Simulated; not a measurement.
# LiAg2In, r2SCAN: a self-consistent calculation at fixed positions

Program: an electronic-structure code (development build), plane waves with its own PAW datasets. The cell is a known structure type with other elements put in, at an estimated volume, with no exact symmetry. It was generated, and needn't be a real material.

## Input

Lengths are in Å, energies in eV and positions fractional. Keys for the starting density, mixing and convergence are left out.

```yaml
crystal:
  lattice:
    - [-0.0265954, 3.33425428, 3.37279632]
    - [3.19051596, 0.09779003, 3.24841088]
    - [3.223713, 3.24306589, 0.06459299]
  atoms:
    - { symbol: Li, position: [0.066866, 0.992493, 0.990422] }
    - { symbol: Ag, position: [0.339906, 0.186358, 0.24823] }
    - { symbol: Ag, position: [0.790772, 0.798707, 0.658273] }
    - { symbol: In, position: [0.467006, 0.573954, 0.542457] }
kpoints:
  mp_grid: { grid: [5, 5, 5], shift: [0.0, 0.0, 0.0] }
magnetization:
  spin_polarized: false
scf:
  occupations: { method: fermi_dirac }
  lower_state_search: "off"
hamiltonian:
  pseudopotentials: { kind: paw }
  xc: r2scan
basis:
  ecutwfc: 500
```

## Result

- Free energy: -21024.1868 eV per cell, -5256.0467 eV per atom (its zero depends on the PAW datasets)
- Energy extrapolated to zero smearing: -21024.1714 eV per cell
- Valence electrons: 54
- k-points at the start of the run: 63
- Spin: not polarised

Electrons near each atom are the smooth valence density's integral over a sphere (radii in Å: Li 1.40, Ag 1.40, In 1.40). The spheres may overlap, only waves up to 11 Å⁻¹ are summed, and the values aren't ionic charges.

| Atom | Electrons |
|---|---|
| Li 1 | 2.86 |
| Ag 2 | 18.36 |
| Ag 3 | 18.21 |
| In 4 | 11.85 |

Long-wave Fourier components of the smooth valence density, as the integral over the cell of the density times exp(-iG·r), in electrons:

| h k l | d, Å | Re | Im |
|---|---|---|---|
| 1 0 0 | 3.839 | -11.1 | -0.94 |
| 1 1 1 | 3.798 | -3.36 | 3.69 |
| 0 0 1 | 3.700 | -14.2 | 0.14 |
| 0 1 0 | 3.650 | 4.11 | 4.52 |
| 1 1 0 | 3.274 | -14.9 | 6.56 |
| 1 0 1 | 3.236 | -14.1 | 1.64 |
| 0 1 1 | 3.220 | -17.0 | -14.1 |
| 2 1 1 | 2.371 | 24.4 | -12.1 |
| 1 0 -1 | 2.317 | 21.6 | -10.9 |
| 1 1 2 | 2.286 | 23.4 | -0.33 |
| 1 -1 0 | 2.279 | 21.1 | -4.79 |
| 1 2 1 | 2.275 | 23.5 | -5.49 |
| 0 1 -1 | 2.237 | 21.9 | -4.86 |
| 2 1 0 | 2.011 | -4.28 | -0.28 |

This state isn't known to be the ground state.
